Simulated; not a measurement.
# KYbSe2, r2SCAN: a self-consistent calculation at fixed positions

Program: an electronic-structure code (development build), plane waves with its own PAW datasets. The cell is a known structure type with other elements put in, then strained and with its atoms displaced. It was generated, and needn't be a real material.

## Input

Lengths are in Å, energies in eV and positions fractional. Keys for the starting density, mixing and convergence are left out.

```yaml
crystal:
  lattice:
    - [2.169331, 3.705354, -0.005154]
    - [-2.119733, 3.676718, -0.007552]
    - [-0.012439, -2.473208, 7.262477]
  atoms:
    - { symbol: K, position: [0.016775, 0.947521, 0.992538] }
    - { symbol: Yb, position: [0.538619, 0.60758, 0.514535] }
    - { symbol: Se, position: [0.140419, 0.302419, 0.719567] }
    - { symbol: Se, position: [0.808284, 0.700296, 0.298274] }
kpoints:
  mp_grid: { grid: [5, 5, 3], shift: [0.0, 0.5, 0.0] }
magnetization:
  spin_polarized: false
scf:
  occupations: { method: fermi_dirac }
  lower_state_search: standard
hamiltonian:
  pseudopotentials: { kind: paw }
  xc: r2scan
basis:
  ecutwfc: 500
```

## Result

- Free energy: -26310.4669 eV per cell, -6577.6167 eV per atom (its zero depends on the PAW datasets)
- Energy extrapolated to zero smearing: -26310.3543 eV per cell
- Valence electrons: 65
- k-points at the start of the run: 38
- Spin: not polarised

Electrons near each atom are the smooth valence density's integral over a sphere (radii in Å: K 1.40, Yb 1.40, Se 1.40). The spheres may overlap, only waves up to 11 Å⁻¹ are summed, and the values aren't ionic charges.

| Atom | Electrons |
|---|---|
| K 1 | 7.89 |
| Yb 2 | 22.09 |
| Se 3 | 15.21 |
| Se 4 | 15.15 |

Long-wave Fourier components of the smooth valence density, as the integral over the cell of the density times exp(-iG·r), in electrons:

| h k l | d, Å | Re | Im |
|---|---|---|---|
| 0 0 1 | 7.258 | -21.4 | 2.77 |
| 1 0 0 | 3.676 | 0.58 | 5.75 |
| 1 1 -1 | 3.641 | -5.43 | 14.6 |
| 0 1 0 | 3.634 | -16.3 | 13.3 |
| 0 0 2 | 3.629 | 2.14 | -0.33 |
| 1 0 -1 | 3.530 | 0.63 | -8.62 |
| 0 1 -1 | 3.495 | 0.04 | -9.18 |
| 1 1 0 | 3.492 | -6.91 | -16.5 |
| 1 0 1 | 3.076 | 36.6 | -4.07 |
| 1 1 -2 | 3.060 | 37.9 | -4.86 |
| 0 1 1 | 3.049 | 38.7 | -11.1 |
| 1 0 -2 | 2.834 | -11.7 | -0.12 |
| 0 1 -2 | 2.818 | 5.96 | 10.2 |
| 1 1 1 | 2.811 | 5.35 | 15.6 |

This state isn't known to be the ground state.
